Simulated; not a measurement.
# Bi4Se4Te2, r2SCAN: a self-consistent calculation at fixed positions

Program: an electronic-structure code (development build), plane waves with its own PAW datasets. The cell is a known structure type with other elements put in, at an estimated volume, with no exact symmetry. It was generated, and needn't be a real material.

## Input

Lengths are in Å, energies in eV and positions fractional. Keys for the starting density, mixing and convergence are left out.

```yaml
crystal:
  lattice:
    - [6.51141518, 3.84693948, 0.0037199]
    - [-2.12437209, 3.76709159, 0.04284828]
    - [2.12504663, 1.37096448, 9.65048855]
  atoms:
    - { symbol: Bi, position: [0.085625, 0.476073, 0.214222] }
    - { symbol: Bi, position: [0.62244, 0.987763, 0.201742] }
    - { symbol: Bi, position: [0.412167, 0.037948, 0.813212] }
    - { symbol: Bi, position: [0.903683, 0.520666, 0.803591] }
    - { symbol: Se, position: [0.300595, 0.56842, 0.618842] }
    - { symbol: Se, position: [0.83235, 0.010783, 0.625935] }
    - { symbol: Se, position: [0.195578, 0.034518, 0.413011] }
    - { symbol: Se, position: [0.701719, 0.493069, 0.369453] }
    - { symbol: Te, position: [0.979233, 0.93228, 0.009785] }
    - { symbol: Te, position: [0.484447, 0.541793, 0.998827] }
kpoints:
  mp_grid: { grid: [3, 4, 2], shift: [0.5, 0.0, 0.0] }
magnetization:
  spin_polarized: false
scf:
  occupations: { method: gaussian, width: 0.0237 }
  lower_state_search: "off"
hamiltonian:
  pseudopotentials: { kind: paw }
  xc: r2scan
basis:
  ecutwfc: 500
```

## Result

- Free energy: -85547.5594 eV per cell, -8554.7559 eV per atom (its zero depends on the PAW datasets)
- Energy extrapolated to zero smearing: -85547.5594 eV per cell
- Valence electrons: 156
- k-points at the start of the run: 14
- Spin: not polarised

Electrons near each atom are the smooth valence density's integral over a sphere (radii in Å: Bi 1.40, Se 1.40, Te 1.40). The spheres may overlap, only waves up to 11 Å⁻¹ are summed, and the values aren't ionic charges.

| Atom | Electrons |
|---|---|
| Bi 1 | 12.60 |
| Bi 2 | 12.65 |
| Bi 3 | 12.64 |
| Bi 4 | 12.65 |
| Se 5 | 14.75 |
| Se 6 | 14.80 |
| Se 7 | 14.74 |
| Se 8 | 14.86 |
| Te 9 | 14.20 |
| Te 10 | 14.17 |

Long-wave Fourier components of the smooth valence density, as its integral over the cell times exp(-iG·r), in electrons:

| h k l | d, Å | Re | Im |
|---|---|---|---|
| 0 0 1 | 9.648 | 1.52 | 0.48 |
| 1 0 0 | 7.315 | 4.63 | 2.35 |
| 1 0 1 | 6.704 | 0.91 | 4.67 |
| 1 0 -1 | 5.226 | -8.44 | 4.98 |
| 0 0 2 | 4.824 | -4.54 | 0.83 |
| 1 0 2 | 4.598 | -0.94 | -14.1 |
| 0 1 0 | 4.323 | 0.08 | 7.39 |
| 0 1 1 | 3.975 | -6.04 | 9.58 |
| 0 1 -1 | 3.916 | 2.49 | 3.54 |
| 2 0 1 | 3.749 | -2.93 | 8.18 |
| 1 1 0 | 3.745 | 7.40 | 1.97 |
| 1 -1 0 | 3.699 | 7.11 | 1.66 |
| 1 1 1 | 3.679 | -16.8 | 13.8 |
| 2 0 0 | 3.657 | -1.88 | 7.55 |

This state isn't known to be the ground state.
